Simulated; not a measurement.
# VRh2Sn, r2SCAN +U with spin-orbit coupling: a self-consistent calculation at fixed positions

Program: an electronic-structure code (development build), plane waves with its own PAW datasets. The cell is strained, with displaced atoms. It was generated, and needn't be a real material.

## Input

Lengths are in Å, energies in eV and positions fractional. Keys for the starting density, mixing and convergence are left out.

```yaml
crystal:
  lattice:
    - [0.194341, 3.19902, 3.326983]
    - [3.21623, 0.106885, 3.414438]
    - [3.158865, 3.22911, 0.16425]
  atoms:
    - { symbol: V, position: [0.457639, 0.483106, 0.548033] }
    - { symbol: Rh, position: [0.197335, 0.360236, 0.237592] }
    - { symbol: Rh, position: [0.705602, 0.684622, 0.813547] }
    - { symbol: Sn, position: [0.937122, 0.045054, 0.034642] }
kpoints:
  mp_grid: { grid: [5, 5, 5], shift: [0.5, 0.0, 0.5] }
magnetization:
  noncollinear: true
  spin_orbit: true
scf:
  occupations: { method: fermi_dirac }
hamiltonian:
  pseudopotentials: { kind: paw_fr }
  xc: r2scan
  hubbard:
    projectors: all-electron-ortho-atomic
    sites: [{ species: V, l: d, u: 4.36, j: 0.7 }]
basis:
  ecutwfc: 500
```

## Result

- Free energy: -21758.4587 eV per cell, -5439.6147 eV per atom (its zero depends on the PAW datasets)
- Energy extrapolated to zero smearing: -21758.4140 eV per cell
- Valence electrons: 61
- k-points at the start of the run: 63
- Spin: spinor wavefunctions, with every site's spin moment under 0.01 μB

Electrons near each atom are the smooth valence density's integral over a sphere (radii in Å: V 1.40, Rh 1.40, Sn 1.40). The spheres may overlap, only waves up to 11 Å⁻¹ are summed, and the values aren't ionic charges.

| Atom | Electrons |
|---|---|
| V 1 | 12.09 |
| Rh 2 | 16.52 |
| Rh 3 | 16.55 |
| Sn 4 | 12.65 |

Eigenvalues of the Hubbard occupation matrices (spin and orbital together):

- V 1 3d: 0.07 0.07 0.09 0.09 0.34 0.34 0.55 0.55 0.80 0.80

Long-wave Fourier components of the smooth valence density, as its integral over the cell times exp(-iG·r), in electrons:

| h k l | d, Å | Re | Im |
|---|---|---|---|
| 1 1 1 | 3.847 | 7.35 | -1.70 |
| 0 1 0 | 3.677 | -13.2 | -1.82 |
| 0 0 1 | 3.596 | 6.01 | -0.18 |
| 1 0 0 | 3.543 | 0.25 | 1.34 |
| 1 1 0 | 3.280 | -2.75 | 0.94 |
| 1 0 1 | 3.158 | -4.45 | -1.92 |
| 0 1 1 | 3.081 | -4.39 | 0.56 |
| 1 2 1 | 2.339 | 23.4 | -2.72 |
| 2 1 1 | 2.299 | 27.2 | 8.72 |
| 1 1 2 | 2.254 | 27.7 | -5.90 |
| 0 1 -1 | 2.251 | 23.0 | 2.39 |
| 1 0 -1 | 2.163 | 23.0 | 13.2 |
| 1 -1 0 | 2.160 | 21.8 | 9.92 |
| 2 2 1 | 2.026 | -9.65 | -4.09 |

A later search on this cell and these settings reached a lower state, so the state above isn't the ground state.
